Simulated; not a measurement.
# Sb4Cl4Hg6, r2SCAN: a self-consistent calculation at fixed positions

Program: an electronic-structure code (development build), plane waves with its own PAW datasets. The cell is a known structure type with other elements put in, at an estimated volume, with no exact symmetry. It was generated, and needn't be a real material.

## Input

Lengths are in Å, energies in eV and positions fractional. Keys for the starting density, mixing and convergence are left out.

```yaml
crystal:
  lattice:
    - [-4.59419084, 4.14192046, 4.6099451]
    - [4.62550777, -4.43361822, 4.93295979]
    - [4.69409485, 4.53352223, -4.90164387]
  atoms:
    - { symbol: Sb, position: [0.56196, 0.538636, 0.548156] }
    - { symbol: Sb, position: [0.508811, 0.990867, 0.97505] }
    - { symbol: Sb, position: [0.949661, 0.486274, 0.996177] }
    - { symbol: Sb, position: [0.997934, 0.972427, 0.504822] }
    - { symbol: Cl, position: [0.063226, 0.021993, 0.043719] }
    - { symbol: Cl, position: [0.500185, 0.982329, 0.433177] }
    - { symbol: Cl, position: [0.454317, 0.523931, 0.017704] }
    - { symbol: Cl, position: [0.991062, 0.476599, 0.486997] }
    - { symbol: Hg, position: [0.273533, 0.561771, 0.293868] }
    - { symbol: Hg, position: [0.760116, 0.976783, 0.19914] }
    - { symbol: Hg, position: [0.28775, 0.249619, 0.53848] }
    - { symbol: Hg, position: [0.157234, 0.719844, 0.920402] }
    - { symbol: Hg, position: [0.525334, 0.269323, 0.258909] }
    - { symbol: Hg, position: [0.933299, 0.179576, 0.723478] }
kpoints:
  mp_grid: { grid: [3, 3, 3], shift: [0.0, 0.0, 0.0] }
magnetization:
  spin_polarized: false
scf:
  occupations: { method: fermi_dirac, width: 0.0107 }
  lower_state_search: "off"
hamiltonian:
  pseudopotentials: { kind: paw }
  xc: r2scan
basis:
  ecutwfc: 500
```

## Result

- Free energy: -113293.2127 eV per cell, -8092.3723 eV per atom (its zero depends on the PAW datasets)
- Energy extrapolated to zero smearing: -113293.2108 eV per cell
- Valence electrons: 208
- k-points at the start of the run: 14
- Spin: not polarised

Electrons near each atom are the smooth valence density's integral over a sphere (radii in Å: Sb 1.40, Cl 1.28, Hg 1.40). The spheres may overlap, only waves up to 11 Å⁻¹ are summed, and the values aren't ionic charges.

| Atom | Electrons |
|---|---|
| Sb 1 | 13.33 |
| Sb 2 | 13.68 |
| Sb 3 | 13.30 |
| Sb 4 | 13.51 |
| Cl 5 | 6.20 |
| Cl 6 | 6.21 |
| Cl 7 | 6.15 |
| Cl 8 | 6.17 |
| Hg 9 | 18.84 |
| Hg 10 | 19.14 |
| Hg 11 | 18.67 |
| Hg 12 | 18.64 |
| Hg 13 | 18.79 |
| Hg 14 | 18.84 |

Long-wave Fourier components of the smooth valence density, as its integral over the cell times exp(-iG·r), in electrons:

| h k l | d, Å | Re | Im |
|---|---|---|---|
| 0 1 0 | 6.688 | 3.47 | -20.1 |
| 1 0 -1 | 6.636 | 4.72 | -26.8 |
| 0 1 -1 | 6.624 | 3.29 | 27.6 |
| 0 0 1 | 6.416 | -4.17 | -20.1 |
| 1 -1 0 | 6.274 | -0.47 | 20.3 |
| 1 0 0 | 6.213 | 2.86 | -15.7 |
| 1 1 -1 | 4.764 | -52.1 | 3.40 |
| 1 -1 -1 | 4.659 | -54.0 | -1.24 |
| 1 -1 1 | 4.330 | -47.7 | -0.23 |
| 1 1 -2 | 3.905 | -15.8 | -29.7 |
| 0 2 -1 | 3.892 | -4.47 | 28.1 |
| 1 0 -2 | 3.832 | -15.0 | -21.0 |
| 1 -2 0 | 3.790 | 16.1 | 34.0 |
| 0 1 1 | 3.766 | 6.00 | 27.2 |

This state isn't known to be the ground state.
